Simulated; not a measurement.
# NiO6Pt, BLYP +U with spin-orbit coupling: a self-consistent calculation at fixed positions

Program: an electronic-structure code (development build), plane waves with its own PAW datasets. The cell is a known structure type with other elements put in, at an estimated volume. It was generated, and needn't be a real material.

## Input

Lengths are in Å, energies in eV and positions fractional. Keys for the starting density, mixing and convergence are left out.

```yaml
crystal:
  lattice:
    - [4.636232, 0.0, 0.0]
    - [-2.318116, 4.015099, 0.0]
    - [-2.318116, 1.338366, 4.288279]
  atoms:
    - { symbol: Ni, position: [0.5, 0.5, 0.5], spin: 2, spin_axis: [-0.45857, 0.26475, 0.8483] }
    - { symbol: O, position: [0.242, 0.118, 0.751] }
    - { symbol: O, position: [0.882, 0.373, 0.751] }
    - { symbol: O, position: [0.627, 0.758, 0.751] }
    - { symbol: O, position: [0.758, 0.882, 0.249] }
    - { symbol: O, position: [0.118, 0.627, 0.249] }
    - { symbol: O, position: [0.373, 0.242, 0.249] }
    - { symbol: Pt, position: [0.0, 0.0, 0.0] }
kpoints:
  mp_grid: { grid: [5, 5, 4], shift: [0.0, 0.0, 0.0] }
magnetization:
  noncollinear: true
  spin_orbit: true
scf:
  occupations: { method: fermi_dirac, width: 0.071 }
hamiltonian:
  pseudopotentials: { kind: paw_fr }
  xc: blyp
  hubbard:
    projectors: all-electron-ortho-atomic
    sites: [{ species: Ni, l: d, u_eff: 2.15 }]
basis:
  ecutwfc: 420
```

## Result

- Free energy: -21831.3282 eV per cell, -2728.9160 eV per atom (its zero depends on the PAW datasets)
- Energy extrapolated to zero smearing: -21831.2924 eV per cell
- Valence electrons: 72
- k-points at the start of the run: 51
- Spin: spinor wavefunctions, with every site's spin moment under 0.01 μB

Electrons near each atom are the smooth valence density's integral over a sphere (radii in Å: Ni 1.38, O 0.95, Pt 1.40). The spheres may overlap, only waves up to 11 Å⁻¹ are summed, and the values aren't ionic charges.

| Atom | Electrons |
|---|---|
| Ni 1 | 19.27 |
| O 2 | 5.73 |
| O 3 | 5.73 |
| O 4 | 5.73 |
| O 5 | 5.73 |
| O 6 | 5.73 |
| O 7 | 5.73 |
| Pt 8 | 19.37 |

Eigenvalues of the Hubbard occupation matrices (spin and orbital together):

- Ni 1 3d: 0.57 0.57 0.57 0.57 0.97 0.97 0.98 0.98 0.98 0.98

Long-wave Fourier components of the smooth valence density, as its integral over the cell times exp(-iG·r), in electrons:

| h k l | d, Å | Re | Im |
|---|---|---|---|
| 0 0 1 | 4.288 | -1.71 | 0.00 |
| 0 1 0 | 3.833 | -1.32 | 0.00 |
| 1 -1 -1 | 3.833 | -1.32 | 0.00 |
| 1 0 0 | 3.833 | -1.32 | 0.00 |
| 0 1 1 | 3.406 | 29.2 | 0.00 |
| 1 0 -1 | 3.406 | 29.2 | 0.00 |
| 1 -1 0 | 3.406 | 29.2 | 0.00 |
| 0 1 -1 | 2.510 | 17.9 | 0.00 |
| 1 0 1 | 2.510 | 17.9 | 0.00 |
| 1 -1 -2 | 2.510 | 17.9 | 0.00 |
| 1 1 0 | 2.318 | 9.34 | 0.00 |
| 1 -2 -1 | 2.318 | 9.34 | 0.00 |
| 2 -1 -1 | 2.318 | 9.34 | 0.00 |
| 0 1 2 | 2.166 | -4.45 | 0.00 |

This state isn't known to be the ground state.
